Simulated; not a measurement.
# Sr2F2Cl2, a composed functional: a self-consistent calculation at fixed positions

Program: an electronic-structure code (development build), plane waves with its own PAW datasets. The cell is strained, with displaced atoms. It was generated, and needn't be a real material.

## Input

Lengths are in Å, energies in eV and positions fractional. Keys for the starting density, mixing and convergence are left out.

```yaml
crystal:
  lattice:
    - [4.122452, 0.034542, -0.062128]
    - [0.034542, 4.122278, 0.008226]
    - [-0.104772, 0.013873, 7.122766]
  atoms:
    - { symbol: Sr, position: [0.286666, 0.211177, 0.203689] }
    - { symbol: Sr, position: [0.688919, 0.772898, 0.827795] }
    - { symbol: F, position: [0.740451, 0.231384, 0.998676] }
    - { symbol: F, position: [0.236171, 0.772724, 0.956854] }
    - { symbol: Cl, position: [0.26798, 0.244261, 0.655409] }
    - { symbol: Cl, position: [0.766957, 0.754797, 0.339053] }
kpoints:
  mp_grid: { grid: [3, 3, 2], shift: [0, 0, 0] }
magnetization:
  spin_polarized: false
scf:
  occupations: { method: cold, width: 0.057 }
hamiltonian:
  pseudopotentials: { kind: paw }
  xc:
    exchange: pbe
    correlation: pbe
    exx: { coeff: 0.164, omega: 0.133 }
basis:
  ecutwfc: 420
```

## Result

The hybrid ran on the mesh above. Its free energy and density were then corrected to a 5×5×3 mesh, by adding the change that a PBE run showed between the two meshes.

- Free energy: -10881.5446 eV per cell, -1813.5908 eV per atom (its zero depends on the PAW datasets)
- Valence electrons: 48
- k-points at the start of the run: 10
- Spin: not polarised

Electrons near each atom are the smooth valence density's integral over a sphere (radii in Å: Sr 1.40, F 0.96, Cl 1.28). The spheres may overlap, only waves up to 11 Å⁻¹ are summed, and the values aren't ionic charges.

| Atom | Electrons |
|---|---|
| Sr 1 | 7.98 |
| Sr 2 | 8.21 |
| F 3 | 6.77 |
| F 4 | 6.80 |
| Cl 5 | 6.27 |
| Cl 6 | 6.27 |

Long-wave Fourier components of the smooth valence density, as its integral over the cell times exp(-iG·r), in electrons:

| h k l | d, Å | Re | Im |
|---|---|---|---|
| 0 0 1 | 7.120 | 12.8 | 1.25 |
| 0 1 0 | 4.122 | 4.40 | 0.11 |
| 1 0 0 | 4.121 | -3.67 | -0.24 |
| 1 0 -1 | 3.614 | -0.35 | 2.63 |
| 0 1 1 | 3.574 | -2.06 | 0.65 |
| 0 1 -1 | 3.561 | 6.32 | 1.32 |
| 0 0 2 | 3.560 | -0.15 | 4.62 |
| 1 0 1 | 3.521 | -1.96 | -0.03 |
| 1 1 0 | 2.939 | -4.93 | 0.27 |
| 1 -1 0 | 2.890 | 3.74 | -1.48 |
| 1 0 -2 | 2.735 | 10.1 | 1.65 |
| 1 1 -1 | 2.734 | 9.45 | -2.09 |
| 1 -1 -1 | 2.700 | -7.59 | 1.78 |
| 0 1 2 | 2.700 | -13.6 | 0.37 |

This state isn't known to be the ground state.
